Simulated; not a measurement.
# SmB6, PBE: a self-consistent calculation at fixed positions

Program: an electronic-structure code (development build), plane waves with its own PAW datasets. The cell matches entry 2104763 of the Crystallography Open Database, at 1.022 times its volume per atom.

## Input

Lengths are in Å, energies in eV and positions fractional. Keys for the starting density, mixing and convergence are left out.

```yaml
crystal:
  lattice:
    - [4.16291283, 0.0, 0.0]
    - [0.0, 4.16291283, 0.0]
    - [0.0, 0.0, 4.16291283]
  atoms:
    - { symbol: Sm, position: [0.5, 0.5, 0.5] }
    - { symbol: B, position: [0.0, 0.0, 0.2967] }
    - { symbol: B, position: [0.0, 0.0, 0.7033] }
    - { symbol: B, position: [0.2967, 0.0, 0.0] }
    - { symbol: B, position: [0.7033, 0.0, 0.0] }
    - { symbol: B, position: [0.0, 0.2967, 0.0] }
    - { symbol: B, position: [0.0, 0.7033, 0.0] }
kpoints:
  mp_grid: { grid: [4, 4, 4], shift: [0.0, 0.0, 0.0] }
magnetization:
  spin_polarized: true
scf:
  occupations: { method: fermi_dirac }
hamiltonian:
  pseudopotentials: { kind: paw }
  xc: pbe
basis:
  ecutwfc: 420
```

## Result

- Free energy: -9183.5450 eV per cell, -1311.9350 eV per atom (its zero depends on the PAW datasets)
- Energy extrapolated to zero smearing: -9183.4376 eV per cell
- Valence electrons: 34
- k-points at the start of the run: 36 (the crystal's symmetry wasn't imposed)
- Spin: collinear
- Total spin moment of the cell: about 5.8 μB

Electrons near each atom are the smooth valence density's integral over a sphere (radii in Å: Sm 1.40, B 1.15). The spheres may overlap, only waves up to 11 Å⁻¹ are summed, and the values aren't ionic charges. The spin moments are the program's own, from other spheres that don't overlap.

| Atom | Electrons | Spin moment, μB |
|---|---|---|
| Sm 1 | 13.68 | 5.59 |
| B 2 | 3.58 | 0.00 |
| B 3 | 3.58 | 0.00 |
| B 4 | 3.58 | 0.00 |
| B 5 | 3.58 | 0.00 |
| B 6 | 3.58 | 0.00 |
| B 7 | 3.58 | 0.00 |

Long-wave Fourier components of the smooth valence density, as its integral over the cell times exp(-iG·r), in electrons:

| h k l | d, Å | Re | Im |
|---|---|---|---|
| 0 0 1 | 4.163 | -4.19 | 0.00 |
| 0 1 0 | 4.163 | -4.19 | 0.00 |
| 1 0 0 | 4.163 | -4.19 | 0.00 |
| 0 1 1 | 2.944 | 9.73 | 0.00 |
| 0 1 -1 | 2.944 | 9.73 | 0.00 |
| 1 0 1 | 2.944 | 9.73 | 0.00 |
| 1 0 -1 | 2.944 | 9.73 | 0.00 |
| 1 1 0 | 2.944 | 9.73 | 0.00 |
| 1 -1 0 | 2.944 | 9.73 | 0.00 |
| 1 1 1 | 2.404 | -8.57 | 0.00 |
| 1 1 -1 | 2.404 | -8.57 | 0.00 |
| 1 -1 1 | 2.404 | -8.57 | 0.00 |
| 1 -1 -1 | 2.404 | -8.57 | 0.00 |
| 0 0 2 | 2.082 | 7.01 | 0.00 |

This state isn't known to be the ground state. An open f shell has many self-consistent states, and a run often ends in a higher one.
